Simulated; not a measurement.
# F6PdCs2, BLYP: a self-consistent calculation at fixed positions

Program: an electronic-structure code (development build), plane waves with its own PAW datasets. The cell is strained, with displaced atoms. It was generated, and needn't be a real material.

## Input

Lengths are in Å, energies in eV and positions fractional. Keys for the starting density, mixing and convergence are left out.

```yaml
crystal:
  lattice:
    - [0.089771, 4.414685, 4.620087]
    - [4.541439, 0.005732, 4.704126]
    - [4.610108, 4.567392, -0.062936]
  atoms:
    - { symbol: F, position: [0.794395, 0.204519, 0.210027] }
    - { symbol: F, position: [0.205209, 0.800089, 0.216667] }
    - { symbol: F, position: [0.2096, 0.799496, 0.790416] }
    - { symbol: F, position: [0.783181, 0.202268, 0.787812] }
    - { symbol: F, position: [0.198396, 0.21451, 0.784777] }
    - { symbol: F, position: [0.787061, 0.792482, 0.211957] }
    - { symbol: Pd, position: [0.988621, 0.007808, 0.001213] }
    - { symbol: Cs, position: [0.243493, 0.246022, 0.259401] }
    - { symbol: Cs, position: [0.743489, 0.754648, 0.756744] }
kpoints:
  mp_grid: { grid: [4, 4, 4], shift: [0.0, 0.5, 0.5] }
magnetization:
  spin_polarized: false
scf:
  occupations: { method: fermi_dirac }
  lower_state_search: "off"
hamiltonian:
  pseudopotentials: { kind: paw }
  xc: blyp
basis:
  ecutwfc: 420
```

## Result

- Free energy: -23234.0493 eV per cell, -2581.5610 eV per atom (its zero depends on the PAW datasets)
- Energy extrapolated to zero smearing: -23234.0493 eV per cell
- Valence electrons: 78
- k-points at the start of the run: 32
- Spin: not polarised

Electrons near each atom are the smooth valence density's integral over a sphere (radii in Å: F 0.96, Pd 1.40, Cs 1.40). The spheres may overlap, only waves up to 11 Å⁻¹ are summed, and the values aren't ionic charges.

| Atom | Electrons |
|---|---|
| F 1 | 6.73 |
| F 2 | 6.67 |
| F 3 | 6.69 |
| F 4 | 6.69 |
| F 5 | 6.66 |
| F 6 | 6.66 |
| Pd 7 | 18.21 |
| Cs 8 | 6.68 |
| Cs 9 | 6.68 |

Long-wave Fourier components of the smooth valence density, as its integral over the cell times exp(-iG·r), in electrons:

| h k l | d, Å | Re | Im |
|---|---|---|---|
| 0 0 1 | 5.386 | 24.2 | -0.12 |
| 1 1 1 | 5.289 | 24.4 | 0.29 |
| 0 1 0 | 5.274 | 26.3 | -0.85 |
| 1 0 0 | 5.148 | 25.0 | 1.27 |
| 1 1 0 | 4.692 | 17.9 | -0.32 |
| 0 1 1 | 4.529 | 18.1 | -0.51 |
| 1 0 1 | 4.484 | 17.6 | 1.28 |
| 0 1 -1 | 3.295 | 10.5 | -0.02 |
| 1 2 1 | 3.267 | 11.0 | -0.17 |
| 1 0 -1 | 3.250 | 10.4 | 1.91 |
| 1 1 2 | 3.244 | 9.87 | 0.42 |
| 2 1 1 | 3.191 | 9.96 | -0.52 |
| 1 -1 0 | 3.132 | 10.2 | 2.02 |
| 1 1 -1 | 2.839 | 9.05 | 0.32 |

This state isn't known to be the ground state.
